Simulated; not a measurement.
# Os2, PBE: a self-consistent calculation at fixed positions

Program: an electronic-structure code (development build), plane waves with its own PAW datasets. The system is an isolated atom, molecule or cluster in a periodic box.

## Input

Lengths are in Å, energies in eV and positions fractional. Keys for the starting density, mixing and convergence are left out.

```yaml
crystal:
  lattice:
    - [10.634513, 0.0, 0.0]
    - [0.0, 6.663862, 0.0]
    - [0.0, 0.0, 9.949885]
  atoms:
    - { symbol: Os, position: [0.087958, 0.311969, 0.282181] }
    - { symbol: Os, position: [0.430358, 0.33132, 0.182335] }
kpoints:
  mp_grid: { grid: [1, 1, 1], shift: [0.0, 0.0, 0.0] }
magnetization:
  spin_polarized: false
scf:
  occupations: { method: fermi_dirac }
  lower_state_search: "off"
hamiltonian:
  pseudopotentials: { kind: paw }
  xc: pbe
basis:
  ecutwfc: 420
```

## Result

- Free energy: -22749.7088 eV per cell, -11374.8544 eV per atom (its zero depends on the PAW datasets)
- Energy extrapolated to zero smearing: -22749.1420 eV per cell
- Valence electrons: 32
- k-points at the start of the run: 1
- Spin: not polarised

Electrons near each atom are the smooth valence density's integral over a sphere (radii in Å: Os 1.40). The spheres may overlap, only waves up to 11 Å⁻¹ are summed, and the values aren't ionic charges.

| Atom | Electrons |
|---|---|
| Os 1 | 14.07 |
| Os 2 | 14.07 |

Long-wave Fourier components of the smooth valence density, as its integral over the cell times exp(-iG·r), in electrons:

| h k l | d, Å | Re | Im |
|---|---|---|---|
| 1 0 0 | 10.634 | -0.84 | -14.5 |
| 0 0 1 | 9.950 | 3.18 | -28.4 |
| 1 0 1 | 7.266 | -20.7 | -1.12 |
| 1 0 -1 | 7.266 | 5.26 | -0.90 |
| 0 1 0 | 6.664 | -12.1 | -25.1 |
| 1 1 0 | 5.647 | -9.88 | 5.50 |
| 1 -1 0 | 5.647 | 13.0 | 5.41 |
| 0 1 1 | 5.537 | -24.1 | 8.48 |
| 0 1 -1 | 5.537 | 20.8 | -13.1 |
| 2 0 0 | 5.317 | 14.1 | -1.63 |
| 0 0 2 | 4.975 | -20.0 | -4.54 |
| 1 1 1 | 4.911 | 6.62 | 15.8 |
| 1 1 -1 | 4.911 | -1.85 | -2.59 |
| 1 -1 1 | 4.911 | 9.30 | -16.9 |

This state isn't known to be the ground state.
